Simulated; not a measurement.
# FeSnCu2Se4, LDA with spin-orbit coupling: a self-consistent calculation at fixed positions

Program: an electronic-structure code (development build), plane waves with its own PAW datasets. The cell is a known structure type with other elements put in, at an estimated volume. It was generated, and needn't be a real material.

## Input

Lengths are in Å, energies in eV and positions fractional. Keys for the starting density, mixing and convergence are left out.

```yaml
crystal:
  lattice:
    - [0.0, 5.70501317, 0.0]
    - [5.70501317, 0.0, 0.0]
    - [2.85250609, 2.85250609, -5.60313749]
  atoms:
    - { symbol: Fe, position: [0.0, 0.0, 0.0], spin: 4, spin_axis: [0.41315, 0.41315, -0.81155] }
    - { symbol: Sn, position: [0.5, 0.5, 0.0] }
    - { symbol: Cu, position: [0.25, 0.75, 0.5], spin: 1, spin_axis: [0.41315, 0.41315, -0.81155] }
    - { symbol: Cu, position: [0.75, 0.25, 0.5], spin: 1, spin_axis: [0.41315, 0.41315, -0.81155] }
    - { symbol: Se, position: [0.377, 0.377, 0.736] }
    - { symbol: Se, position: [0.623, 0.113, 0.264] }
    - { symbol: Se, position: [0.887, 0.887, 0.736] }
    - { symbol: Se, position: [0.113, 0.623, 0.264] }
kpoints:
  mp_grid: { grid: [4, 4, 3], shift: [0.5, 0.5, 0.5] }
magnetization:
  noncollinear: true
  spin_orbit: true
scf:
  occupations: { method: methfessel_paxton, width: 0.0206 }
hamiltonian:
  pseudopotentials: { kind: paw_fr }
  xc: lda
basis:
  ecutwfc: 420
```

## Result

- Free energy: -44948.6082 eV per cell, -5618.5760 eV per atom (its zero depends on the PAW datasets)
- Energy extrapolated to zero smearing: -44948.6082 eV per cell
- Valence electrons: 132
- k-points at the start of the run: 26
- Spin: spinor wavefunctions
- Total spin moment of the cell: about (2.8, 2.8, -0.4) μB

Electrons near each atom are the smooth valence density's integral over a sphere (radii in Å: Fe 1.40, Sn 1.40, Cu 1.40, Se 1.40). The spheres may overlap, only waves up to 11 Å⁻¹ are summed, and the values aren't ionic charges. The spin moments are the program's own, under a smooth weight round each atom that overlaps its neighbours', so an atom can show some of a neighbour's spin and they needn't add up to the total.

| Atom | Electrons | Spin moment (x, y, z), μB |
|---|---|---|
| Fe 1 | 15.33 | 2.09, 2.09, -0.34 |
| Sn 2 | 12.38 | 0.01, 0.01, 0.00 |
| Cu 3 | 18.59 | 0.06, 0.06, -0.01 |
| Cu 4 | 18.59 | 0.06, 0.06, -0.01 |
| Se 5 | 15.12 | 0.05, 0.05, -0.01 |
| Se 6 | 15.12 | 0.05, 0.05, -0.01 |
| Se 7 | 15.12 | 0.05, 0.05, -0.01 |
| Se 8 | 15.12 | 0.05, 0.05, -0.01 |

Long-wave Fourier components of the smooth valence density, as its integral over the cell times exp(-iG·r), in electrons:

| h k l | d, Å | Re | Im |
|---|---|---|---|
| 0 0 1 | 5.603 | -14.0 | 0.00 |
| 0 1 0 | 5.084 | 4.00 | 0.00 |
| 1 0 0 | 5.084 | 4.00 | 0.00 |
| 0 1 1 | 5.084 | 4.00 | 0.00 |
| 1 0 1 | 5.084 | 4.00 | 0.00 |
| 1 -1 0 | 4.034 | -9.50 | 0.00 |
| 1 1 1 | 4.034 | -9.50 | 0.00 |
| 1 1 0 | 3.274 | 50.8 | 45.7 |
| 1 -1 1 | 3.274 | 50.8 | 45.7 |
| 1 -1 -1 | 3.274 | 50.8 | -45.7 |
| 1 1 2 | 3.274 | 50.8 | -45.7 |
| 0 1 -1 | 3.125 | 2.15 | 0.00 |
| 1 0 -1 | 3.125 | 2.15 | 0.00 |
| 0 1 2 | 3.125 | 2.15 | 0.00 |

This state isn't known to be the ground state.
